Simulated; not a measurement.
# S2Ag2Fe2, a composed functional: a self-consistent calculation at fixed positions

Program: an electronic-structure code (development build), plane waves with its own PAW datasets. The cell is a known structure type with other elements put in, at an estimated volume. It was generated, and needn't be a real material.

## Input

Lengths are in Å, energies in eV and positions fractional. Keys for the starting density, mixing and convergence are left out.

```yaml
crystal:
  lattice:
    - [1.98913016, 3.26295773, 0.0]
    - [1.98913016, -3.26295773, 0.0]
    - [0.0, 0.0, -7.82913915]
  atoms:
    - { symbol: S, position: [0.8, 0.2, 0.75] }
    - { symbol: S, position: [0.2, 0.8, 0.25] }
    - { symbol: Ag, position: [0.0, 0.0, 0.0] }
    - { symbol: Ag, position: [0.0, 0.0, 0.5] }
    - { symbol: Fe, position: [0.46, 0.54, 0.75] }
    - { symbol: Fe, position: [0.54, 0.46, 0.25] }
kpoints:
  mp_grid: { grid: [5, 5, 3], shift: [0.0, 0.0, 0.0] }
magnetization:
  spin_polarized: false
scf:
  occupations: { method: fermi_dirac, width: 0.0772 }
  lower_state_search: "off"
hamiltonian:
  pseudopotentials: { kind: paw }
  xc: { exchange: { slater: 0.87, b88: 0.13 }, correlation: vwn5 }
basis:
  ecutwfc: 420
```

## Result

- Free energy: -25587.1763 eV per cell, -4264.5294 eV per atom (its zero depends on the PAW datasets)
- Energy extrapolated to zero smearing: -25587.1050 eV per cell
- Valence electrons: 82
- k-points at the start of the run: 18
- Spin: not polarised

Electrons near each atom are the smooth valence density's integral over a sphere (radii in Å: S 1.32, Ag 1.40, Fe 1.40). The spheres may overlap, only waves up to 11 Å⁻¹ are summed, and the values aren't ionic charges.

| Atom | Electrons |
|---|---|
| S 1 | 5.67 |
| S 2 | 5.67 |
| Ag 3 | 18.20 |
| Ag 4 | 18.20 |
| Fe 5 | 15.88 |
| Fe 6 | 15.88 |

Long-wave Fourier components of the smooth valence density, as its integral over the cell times exp(-iG·r), in electrons:

| h k l | d, Å | Re | Im |
|---|---|---|---|
| 0 0 2 | 3.915 | -3.66 | 0.00 |
| 0 1 0 | 3.397 | 5.49 | 0.00 |
| 1 0 0 | 3.397 | 5.49 | 0.00 |
| 1 -1 0 | 3.263 | 43.0 | 0.00 |
| 0 1 1 | 3.116 | -0.60 | 0.00 |
| 0 1 -1 | 3.116 | 0.60 | 0.00 |
| 1 0 1 | 3.116 | 0.60 | 0.00 |
| 1 0 -1 | 3.116 | -0.60 | 0.00 |
| 1 -1 1 | 3.012 | -14.0 | 0.00 |
| 1 -1 -1 | 3.012 | 14.0 | 0.00 |
| 0 1 2 | 2.566 | 41.0 | 0.00 |
| 0 1 -2 | 2.566 | 41.0 | 0.00 |
| 1 0 2 | 2.566 | 41.0 | 0.00 |
| 1 0 -2 | 2.566 | 41.0 | 0.00 |

This state isn't known to be the ground state.
